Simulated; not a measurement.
# Ge4I8, r2SCAN: a self-consistent calculation at fixed positions

Program: an electronic-structure code (development build), plane waves with its own PAW datasets. The cell is a slab in vacuum. It was generated, and needn't be a real material.

## Input

Lengths are in Å, energies in eV and positions fractional. Keys for the starting density, mixing and convergence are left out.

```yaml
crystal:
  lattice:
    - [6.80218, 0.0, 0.0]
    - [0.047095, 4.090068, 0.0]
    - [0.0, 0.0, 22.568697]
  atoms:
    - { symbol: Ge, position: [0.010533, 0.402588, 0.119015] }
    - { symbol: Ge, position: [0.998802, 0.891403, 0.296054] }
    - { symbol: Ge, position: [0.057122, 0.393017, 0.461936] }
    - { symbol: Ge, position: [0.055486, 0.938865, 0.611679] }
    - { symbol: I, position: [0.196619, 0.383179, 0.023127] }
    - { symbol: I, position: [0.297573, 0.901888, 0.18839] }
    - { symbol: I, position: [0.265461, 0.381908, 0.345431] }
    - { symbol: I, position: [0.259223, 0.959435, 0.50556] }
    - { symbol: I, position: [0.75984, 0.915796, 0.065861] }
    - { symbol: I, position: [0.760812, 0.379289, 0.241895] }
    - { symbol: I, position: [0.749646, 0.886609, 0.395471] }
    - { symbol: I, position: [0.775085, 0.466345, 0.558404] }
kpoints:
  mp_grid: { grid: [3, 5, 1], shift: [0.0, 0.0, 0.0] }
magnetization:
  spin_polarized: false
scf:
  occupations: { method: fermi_dirac }
  lower_state_search: "off"
hamiltonian:
  pseudopotentials: { kind: paw }
  xc: r2scan
basis:
  ecutwfc: 500
```

## Result

- Free energy: -77435.3600 eV per cell, -6452.9467 eV per atom (its zero depends on the PAW datasets)
- Energy extrapolated to zero smearing: -77435.2386 eV per cell
- Valence electrons: 192
- k-points at the start of the run: 8
- Spin: not polarised

Electrons near each atom are the smooth valence density's integral over a sphere (radii in Å: Ge 1.40, I 1.40). The spheres may overlap, only waves up to 11 Å⁻¹ are summed, and the values aren't ionic charges.

| Atom | Electrons |
|---|---|
| Ge 1 | 12.57 |
| Ge 2 | 12.56 |
| Ge 3 | 12.72 |
| Ge 4 | 12.41 |
| I 5 | 15.13 |
| I 6 | 15.04 |
| I 7 | 15.07 |
| I 8 | 15.17 |
| I 9 | 15.04 |
| I 10 | 15.07 |
| I 11 | 15.07 |
| I 12 | 15.06 |

Long-wave Fourier components of the smooth valence density, as its integral over the cell times exp(-iG·r), in electrons:

| h k l | d, Å | Re | Im |
|---|---|---|---|
| 0 0 1 | 22.569 | -33.8 | -76.2 |
| 0 0 2 | 11.284 | 29.3 | -23.9 |
| 0 0 3 | 7.523 | -0.06 | -1.21 |
| 1 0 0 | 6.802 | 51.6 | -8.08 |
| 1 0 1 | 6.512 | -12.3 | -12.2 |
| 1 0 -1 | 6.512 | -10.2 | 11.2 |
| 1 0 2 | 5.825 | 14.9 | -20.7 |
| 1 0 -2 | 5.825 | 8.06 | 6.27 |
| 0 0 4 | 5.642 | 6.02 | -30.9 |
| 1 0 3 | 5.045 | 3.68 | 3.23 |
| 1 0 -3 | 5.045 | 7.29 | 4.12 |
| 0 0 5 | 4.514 | 6.79 | -8.23 |
| 1 0 4 | 4.343 | 7.87 | -24.7 |
| 1 0 -4 | 4.343 | -19.4 | 4.62 |

This state isn't known to be the ground state.
